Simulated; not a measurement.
# MgAlF5, HSE06: a self-consistent calculation at fixed positions

Program: an electronic-structure code (development build), plane waves with its own PAW datasets. The cell is strained, with displaced atoms. It was generated, and needn't be a real material.

## Input

Lengths are in Å, energies in eV and positions fractional. Keys for the starting density, mixing and convergence are left out.

```yaml
crystal:
  lattice:
    - [0.015306, -0.049642, 3.513911]
    - [3.687901, -3.169348, 1.81555]
    - [3.621643, 3.108868, -1.784152]
  atoms:
    - { symbol: Mg, position: [0.005133, 0.010739, 0.004735] }
    - { symbol: Al, position: [0.991169, 0.501672, 0.499427] }
    - { symbol: F, position: [0.007108, 0.733409, 0.755163] }
    - { symbol: F, position: [0.99041, 0.245435, 0.252236] }
    - { symbol: F, position: [0.50117, 0.488636, 0.503778] }
    - { symbol: F, position: [0.705009, 0.783448, 0.217143] }
    - { symbol: F, position: [0.287815, 0.215409, 0.786585] }
kpoints:
  mp_grid: { grid: [4, 2, 2], shift: [0, 0, 0] }
magnetization:
  spin_polarized: false
scf:
  occupations: { method: fermi_dirac }
hamiltonian:
  pseudopotentials: { kind: paw }
  xc: hse06
basis:
  ecutwfc: 420
```

## Result

The hybrid ran on the mesh above. Its free energy and density were then corrected to a 6×4×4 mesh, by adding the change that a PBE run showed between the two meshes.

- Free energy: -6513.7129 eV per cell, -930.5304 eV per atom (its zero depends on the PAW datasets)
- Valence electrons: 48
- k-points at the start of the run: 12
- Spin: not polarised

Electrons near each atom are the smooth valence density's integral over a sphere (radii in Å: Mg 1.40, Al 1.40, F 0.96). The spheres may overlap, only waves up to 11 Å⁻¹ are summed, and the values aren't ionic charges.

| Atom | Electrons |
|---|---|
| Mg 1 | 9.72 |
| Al 2 | 5.15 |
| F 3 | 6.84 |
| F 4 | 6.86 |
| F 5 | 6.89 |
| F 6 | 6.83 |
| F 7 | 6.83 |

Long-wave Fourier components of the smooth valence density, as its integral over the cell times exp(-iG·r), in electrons:

| h k l | d, Å | Re | Im |
|---|---|---|---|
| 0 1 0 | 4.778 | 2.74 | -1.02 |
| 0 0 1 | 4.702 | 3.42 | -0.12 |
| 0 1 1 | 3.654 | 14.1 | -1.09 |
| 1 1 0 | 3.176 | 1.11 | -0.67 |
| 1 0 -1 | 3.156 | 0.51 | -0.36 |
| 0 1 -1 | 3.113 | 14.2 | 1.11 |
| 1 1 -1 | 3.096 | 11.3 | 0.05 |
| 1 0 0 | 3.024 | 10.2 | -0.15 |
| 0 2 0 | 2.389 | -7.01 | -1.54 |
| 1 2 0 | 2.381 | -9.37 | -3.11 |
| 0 0 2 | 2.351 | -6.86 | 0.02 |
| 1 0 -2 | 2.345 | -9.33 | -0.57 |
| 1 -1 -1 | 2.330 | -10.0 | 0.95 |
| 1 1 1 | 2.329 | -10.2 | -1.54 |

This state isn't known to be the ground state.
